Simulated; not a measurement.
# Cu2Al2Br8, PBE: a self-consistent calculation at fixed positions

Program: an electronic-structure code (development build), plane waves with its own PAW datasets. The cell is disordered. It was generated, and needn't be a real material.

## Input

Lengths are in Å, energies in eV and positions fractional. Keys for the starting density, mixing and convergence are left out.

```yaml
crystal:
  lattice:
    - [7.820609, -1.288394, 1.16057]
    - [1.066277, 7.274554, -1.103804]
    - [-0.966853, -0.081671, 6.453389]
  atoms:
    - { symbol: Cu, position: [0.589084, 0.759489, 0.847375] }
    - { symbol: Cu, position: [0.892201, 0.953148, 0.612318] }
    - { symbol: Al, position: [0.627541, 0.453157, 0.131068] }
    - { symbol: Al, position: [0.141456, 0.629566, 0.407396] }
    - { symbol: Br, position: [0.126426, 0.180259, 0.330431] }
    - { symbol: Br, position: [0.418922, 0.903651, 0.299974] }
    - { symbol: Br, position: [0.962864, 0.673172, 0.98386] }
    - { symbol: Br, position: [0.250068, 0.39416, 0.976495] }
    - { symbol: Br, position: [0.274764, 0.983112, 0.760172] }
    - { symbol: Br, position: [0.82023, 0.442936, 0.556984] }
    - { symbol: Br, position: [0.43273, 0.400165, 0.548187] }
    - { symbol: Br, position: [0.760445, 0.07793, 0.193167] }
kpoints:
  mp_grid: { grid: [3, 3, 3], shift: [0.0, 0.5, 0.0] }
magnetization:
  spin_polarized: false
scf:
  occupations: { method: fermi_dirac }
  lower_state_search: "off"
hamiltonian:
  pseudopotentials: { kind: paw }
  xc: pbe
basis:
  ecutwfc: 420
```

## Result

- Free energy: -36586.5470 eV per cell, -3048.8789 eV per atom (its zero depends on the PAW datasets)
- Energy extrapolated to zero smearing: -36586.3509 eV per cell
- Valence electrons: 100
- k-points at the start of the run: 14
- Spin: not polarised

Electrons near each atom are the smooth valence density's integral over a sphere (radii in Å: Cu 1.40, Al 1.40, Br 1.40). The spheres may overlap, only waves up to 11 Å⁻¹ are summed, and the values aren't ionic charges.

| Atom | Electrons |
|---|---|
| Cu 1 | 17.78 |
| Cu 2 | 17.76 |
| Al 3 | 1.43 |
| Al 4 | 1.38 |
| Br 5 | 5.86 |
| Br 6 | 5.88 |
| Br 7 | 5.90 |
| Br 8 | 5.89 |
| Br 9 | 5.88 |
| Br 10 | 5.91 |
| Br 11 | 5.89 |
| Br 12 | 5.88 |

Long-wave Fourier components of the smooth valence density, as the integral over the cell of the density times exp(-iG·r), in electrons:

| h k l | d, Å | Re | Im |
|---|---|---|---|
| 1 0 0 | 8.004 | 0.02 | 11.6 |
| 0 1 0 | 7.307 | 15.5 | 15.8 |
| 0 0 1 | 6.419 | -5.14 | 18.4 |
| 1 -1 0 | 5.506 | 22.9 | 16.3 |
| 0 1 -1 | 5.322 | 9.23 | 7.49 |
| 1 1 0 | 5.294 | -4.89 | -2.17 |
| 1 0 -1 | 5.024 | -2.49 | -0.51 |
| 1 0 1 | 4.992 | -22.8 | -6.54 |
| 1 -1 1 | 4.480 | -11.6 | 24.6 |
| 0 1 1 | 4.441 | -28.8 | 15.1 |
| 1 1 -1 | 4.385 | -19.9 | -5.33 |
| 2 0 0 | 4.002 | 3.90 | 8.97 |
| 1 -1 -1 | 3.931 | -1.09 | -11.6 |
| 1 1 1 | 3.838 | -14.1 | -9.68 |

This state isn't known to be the ground state.
